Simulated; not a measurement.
# Na2I2, r2SCAN: a self-consistent calculation at fixed positions

Program: an electronic-structure code (development build), plane waves with its own PAW datasets. The cell is strained, with displaced atoms. It was generated, and needn't be a real material.

## Input

Lengths are in Å, energies in eV and positions fractional. Keys for the starting density, mixing and convergence are left out.

```yaml
crystal:
  lattice:
    - [-6.326044, 3.128381, 3.263648]
    - [3.185277, 0.049542, 3.258617]
    - [3.210784, 3.19987, 0.024035]
  atoms:
    - { symbol: Na, position: [0.993762, 0.961404, 0.99016] }
    - { symbol: Na, position: [0.455299, 0.522228, 0.415711] }
    - { symbol: I, position: [0.298324, 0.787863, 0.734905] }
    - { symbol: I, position: [0.768298, 0.304772, 0.289898] }
kpoints:
  mp_grid: { grid: [3, 5, 5], shift: [0.0, 0.5, 0.0] }
magnetization:
  spin_polarized: false
scf:
  occupations: { method: cold, width: 0.0106 }
  lower_state_search: "off"
hamiltonian:
  pseudopotentials: { kind: paw }
  xc: r2scan
basis:
  ecutwfc: 500
```

## Result

- Free energy: -18038.7180 eV per cell, -4509.6795 eV per atom (its zero depends on the PAW datasets)
- Energy extrapolated to zero smearing: -18038.7180 eV per cell
- Valence electrons: 52
- k-points at the start of the run: 38
- Spin: not polarised

Electrons near each atom are the smooth valence density's integral over a sphere (radii in Å: Na 1.40, I 1.40). The spheres may overlap, only waves up to 11 Å⁻¹ are summed, and the values aren't ionic charges.

| Atom | Electrons |
|---|---|
| Na 1 | 8.22 |
| Na 2 | 8.32 |
| I 3 | 15.21 |
| I 4 | 15.17 |

Long-wave Fourier components of the smooth valence density, as its integral over the cell times exp(-iG·r), in electrons:

| h k l | d, Å | Re | Im |
|---|---|---|---|
| 1 0 0 | 7.366 | -2.54 | -1.31 |
| 0 1 0 | 3.889 | -1.42 | 3.14 |
| 1 -1 -1 | 3.869 | 7.41 | 0.13 |
| 0 0 1 | 3.839 | -3.22 | -2.87 |
| 0 1 1 | 3.738 | -8.34 | 13.4 |
| 1 0 -1 | 3.701 | -8.74 | 1.09 |
| 2 0 0 | 3.683 | -8.17 | 13.9 |
| 1 -1 0 | 3.661 | -9.87 | -0.44 |
| 1 1 0 | 3.254 | 32.3 | -7.51 |
| 2 -1 -1 | 3.180 | 32.8 | -1.33 |
| 1 0 1 | 3.169 | 31.7 | -0.38 |
| 1 1 1 | 2.972 | -1.17 | -0.42 |
| 2 0 -1 | 2.949 | 6.64 | -2.44 |
| 2 -1 0 | 2.887 | 6.10 | -5.89 |

This state isn't known to be the ground state.
